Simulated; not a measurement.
# Zr3P3Na3, r2SCAN: a self-consistent calculation at fixed positions

Program: an electronic-structure code (development build), plane waves with its own PAW datasets. The cell is a known structure type with other elements put in, then strained and with its atoms displaced. It was generated, and needn't be a real material.

## Input

Lengths are in Å, energies in eV and positions fractional. Keys for the starting density, mixing and convergence are left out.

```yaml
crystal:
  lattice:
    - [3.636164, 6.301708, -0.029303]
    - [-3.667325, 6.319699, -0.028701]
    - [-0.000355, -0.019722, 4.320879]
  atoms:
    - { symbol: Zr, position: [0.599085, 0.422104, 0.493188] }
    - { symbol: Zr, position: [0.412111, 0.996429, 0.499653] }
    - { symbol: Zr, position: [0.995734, 0.611798, 0.465435] }
    - { symbol: P, position: [0.323958, 0.324372, 0.975184] }
    - { symbol: P, position: [0.693498, 0.673573, 0.018025] }
    - { symbol: Na, position: [0.237561, 0.755636, 0.001829] }
    - { symbol: Na, position: [0.722732, 0.002779, 0.974054] }
    - { symbol: Na, position: [0.993455, 0.22678, 0.974002] }
    - { symbol: P, position: [0.007141, 0.001243, 0.489151] }
kpoints:
  mp_grid: { grid: [3, 3, 4], shift: [0.5, 0.0, 0.5] }
magnetization:
  spin_polarized: false
scf:
  occupations: { method: gaussian, width: 0.0138 }
  lower_state_search: "off"
hamiltonian:
  pseudopotentials: { kind: paw }
  xc: r2scan
basis:
  ecutwfc: 500
```

## Result

- Free energy: -19330.4057 eV per cell, -2147.8229 eV per atom (its zero depends on the PAW datasets)
- Energy extrapolated to zero smearing: -19330.4049 eV per cell
- Valence electrons: 78
- k-points at the start of the run: 18
- Spin: not polarised

Electrons near each atom are the smooth valence density's integral over a sphere (radii in Å: Zr 1.40, P 1.39, Na 1.40). The spheres may overlap, only waves up to 11 Å⁻¹ are summed, and the values aren't ionic charges.

| Atom | Electrons |
|---|---|
| Zr 1 | 9.70 |
| Zr 2 | 9.74 |
| Zr 3 | 9.74 |
| P 4 | 4.34 |
| P 5 | 4.40 |
| Na 6 | 8.46 |
| Na 7 | 8.55 |
| Na 8 | 8.49 |
| P 9 | 4.44 |

Long-wave Fourier components of the smooth valence density, as its integral over the cell times exp(-iG·r), in electrons:

| h k l | d, Å | Re | Im |
|---|---|---|---|
| 0 1 0 | 6.335 | 3.70 | 1.87 |
| 1 1 0 | 6.310 | 1.20 | -0.11 |
| 1 0 0 | 6.308 | 1.74 | 1.11 |
| 0 0 1 | 4.321 | 1.23 | 0.14 |
| 1 2 0 | 3.653 | -11.3 | -1.84 |
| 1 -1 0 | 3.652 | -8.28 | -1.71 |
| 2 1 0 | 3.638 | -4.58 | -1.68 |
| 1 1 -1 | 3.580 | 5.59 | 0.47 |
| 0 1 -1 | 3.577 | 5.18 | -3.82 |
| 1 0 -1 | 3.573 | 7.12 | 0.28 |
| 0 1 1 | 3.562 | 10.6 | 1.22 |
| 1 0 1 | 3.557 | 6.28 | -0.80 |
| 1 1 1 | 3.550 | 6.29 | 1.76 |
| 0 2 0 | 3.167 | 3.78 | -2.44 |

This state isn't known to be the ground state.
